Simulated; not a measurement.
# Ni6Ti2Sb2Hg4, a composed functional: a self-consistent calculation at fixed positions

Program: an electronic-structure code (development build), plane waves with its own PAW datasets. The cell is a stack of two films. It was generated, and needn't be a real material.

## Input

Lengths are in Å, energies in eV and positions fractional. Keys for the starting density, mixing and convergence are left out.

```yaml
crystal:
  lattice:
    - [4.033435, 0.017275, -0.028973]
    - [0.02297, 5.422861, -0.072901]
    - [-0.069189, -0.130923, 9.944871]
  atoms:
    - { symbol: Ni, position: [0.495378, 0.455612, 0.109862] }
    - { symbol: Ni, position: [0.989034, 0.958763, 0.32911] }
    - { symbol: Ti, position: [0.98996, 0.202875, 0.108744] }
    - { symbol: Ti, position: [0.492396, 0.713552, 0.32494] }
    - { symbol: Sb, position: [0.98353, 0.707148, 0.108011] }
    - { symbol: Sb, position: [0.492289, 0.207085, 0.326559] }
    - { symbol: Ni, position: [0.198332, 0.297065, 0.662384] }
    - { symbol: Ni, position: [0.184026, 0.934107, 0.897768] }
    - { symbol: Ni, position: [0.690891, 0.957898, 0.540306] }
    - { symbol: Ni, position: [0.69839, 0.61774, 0.784027] }
    - { symbol: Hg, position: [0.699574, 0.460085, 0.543003] }
    - { symbol: Hg, position: [0.694691, 0.118064, 0.779962] }
    - { symbol: Hg, position: [0.191378, 0.802611, 0.661592] }
    - { symbol: Hg, position: [0.187947, 0.439201, 0.904818] }
kpoints:
  mp_grid: { grid: [5, 4, 2], shift: [0.0, 0.5, 0.5] }
magnetization:
  spin_polarized: false
scf:
  occupations: { method: fermi_dirac, width: 0.0369 }
  lower_state_search: "off"
hamiltonian:
  pseudopotentials: { kind: paw }
  xc: { exchange: { slater: 0.81, rpw86: 0.19 }, correlation: lyp }
basis:
  ecutwfc: 420
```

## Result

- Free energy: -106144.0135 eV per cell, -7581.7152 eV per atom (its zero depends on the PAW datasets)
- Energy extrapolated to zero smearing: -106143.9965 eV per cell
- Valence electrons: 242
- k-points at the start of the run: 20
- Spin: not polarised

Electrons near each atom are the smooth valence density's integral over a sphere (radii in Å: Ni 1.38, Ti 1.40, Sb 1.40, Hg 1.40). The spheres may overlap, only waves up to 11 Å⁻¹ are summed, and the values aren't ionic charges.

| Atom | Electrons |
|---|---|
| Ni 1 | 18.29 |
| Ni 2 | 18.17 |
| Ti 3 | 11.17 |
| Ti 4 | 11.14 |
| Sb 5 | 13.58 |
| Sb 6 | 13.54 |
| Ni 7 | 17.88 |
| Ni 8 | 17.82 |
| Ni 9 | 17.89 |
| Ni 10 | 17.81 |
| Hg 11 | 18.95 |
| Hg 12 | 18.98 |
| Hg 13 | 18.97 |
| Hg 14 | 19.10 |

Long-wave Fourier components of the smooth valence density, as its integral over the cell times exp(-iG·r), in electrons:

| h k l | d, Å | Re | Im |
|---|---|---|---|
| 0 0 1 | 9.941 | -4.20 | 32.3 |
| 0 1 0 | 5.421 | 0.49 | 0.15 |
| 0 0 2 | 4.971 | -19.6 | -7.77 |
| 0 1 -1 | 4.814 | -21.3 | 1.20 |
| 0 1 1 | 4.707 | -20.8 | -6.25 |
| 1 0 0 | 4.033 | 1.89 | 2.10 |
| 1 0 -1 | 3.756 | 10.8 | -32.4 |
| 1 0 1 | 3.719 | 22.1 | -23.3 |
| 0 1 -2 | 3.713 | -6.12 | -28.1 |
| 0 1 2 | 3.616 | -16.9 | 25.7 |
| 0 0 3 | 3.314 | 1.04 | 1.19 |
| 1 1 0 | 3.249 | 23.6 | 11.4 |
| 1 -1 0 | 3.223 | 28.4 | -10.6 |
| 1 0 -2 | 3.154 | -1.67 | 3.88 |

This state isn't known to be the ground state.
